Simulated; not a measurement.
# H4O4Pb4Br4, PBEsol: a self-consistent calculation at fixed positions

Program: an electronic-structure code (development build), plane waves with its own PAW datasets. The cell is a known structure type with other elements put in, at an estimated volume, with no exact symmetry. It was generated, and needn't be a real material.

## Input

Lengths are in Å, energies in eV and positions fractional. Keys for the starting density, mixing and convergence are left out.

```yaml
crystal:
  lattice:
    - [7.72774108, -0.25180632, -0.13655825]
    - [-0.13928527, 3.95887089, -0.04370916]
    - [-0.18516188, -0.1071429, 10.59308245]
  atoms:
    - { symbol: H, position: [0.298683, 0.253955, 0.375658] }
    - { symbol: H, position: [0.196112, 0.721356, 0.890871] }
    - { symbol: H, position: [0.799807, 0.248138, 0.123772] }
    - { symbol: H, position: [0.695434, 0.74615, 0.616343] }
    - { symbol: O, position: [0.369803, 0.249809, 0.458682] }
    - { symbol: O, position: [0.122201, 0.735603, 0.958548] }
    - { symbol: O, position: [0.875232, 0.235376, 0.038007] }
    - { symbol: O, position: [0.629341, 0.73928, 0.536299] }
    - { symbol: Pb, position: [0.192688, 0.244167, 0.090002] }
    - { symbol: Pb, position: [0.302472, 0.737608, 0.580618] }
    - { symbol: Pb, position: [0.690497, 0.257756, 0.416229] }
    - { symbol: Pb, position: [0.807198, 0.770258, 0.920879] }
    - { symbol: Br, position: [0.054853, 0.743908, 0.319656] }
    - { symbol: Br, position: [0.440412, 0.25616, 0.820307] }
    - { symbol: Br, position: [0.558499, 0.741884, 0.17688] }
    - { symbol: Br, position: [0.939853, 0.259883, 0.680712] }
kpoints:
  mp_grid: { grid: [3, 5, 2], shift: [0.0, 0.0, 0.0] }
magnetization:
  spin_polarized: false
scf:
  occupations: { method: fermi_dirac }
hamiltonian:
  pseudopotentials: { kind: paw }
  xc: pbesol
basis:
  ecutwfc: 420
```

## Result

- Free energy: -60277.5302 eV per cell, -3767.3456 eV per atom (its zero depends on the PAW datasets)
- Energy extrapolated to zero smearing: -60277.5302 eV per cell
- Valence electrons: 112
- k-points at the start of the run: 16
- Spin: not polarised

Electrons near each atom are the smooth valence density's integral over a sphere (radii in Å: H 0.66, O 0.95, Pb 1.40, Br 1.40). The spheres may overlap, only waves up to 11 Å⁻¹ are summed, and the values aren't ionic charges.

| Atom | Electrons |
|---|---|
| H 1 | 0.91 |
| H 2 | 1.13 |
| H 3 | 0.76 |
| H 4 | 1.03 |
| O 5 | 5.73 |
| O 6 | 5.81 |
| O 7 | 5.70 |
| O 8 | 5.78 |
| Pb 9 | 11.78 |
| Pb 10 | 11.78 |
| Pb 11 | 11.80 |
| Pb 12 | 11.84 |
| Br 13 | 6.02 |
| Br 14 | 6.01 |
| Br 15 | 6.02 |
| Br 16 | 6.02 |

Long-wave Fourier components of the smooth valence density, as its integral over the cell times exp(-iG·r), in electrons:

| h k l | d, Å | Re | Im |
|---|---|---|---|
| 0 0 1 | 10.586 | -0.04 | -1.05 |
| 1 0 0 | 7.710 | 0.54 | 0.02 |
| 1 0 -1 | 6.343 | 21.2 | 0.39 |
| 1 0 1 | 6.128 | 20.6 | 0.76 |
| 0 0 2 | 5.293 | 28.0 | -0.06 |
| 1 0 -2 | 4.439 | 17.4 | 1.36 |
| 1 0 2 | 4.292 | -17.3 | 0.34 |
| 0 1 0 | 3.951 | -0.96 | -0.07 |
| 2 0 0 | 3.855 | -17.9 | -0.48 |
| 0 1 -1 | 3.730 | 12.5 | 0.42 |
| 0 1 1 | 3.675 | -7.56 | 0.02 |
| 2 0 -1 | 3.665 | 16.2 | 0.34 |
| 1 -1 0 | 3.618 | 1.33 | 0.97 |
| 2 0 1 | 3.581 | -13.7 | 0.81 |

This state isn't known to be the ground state.
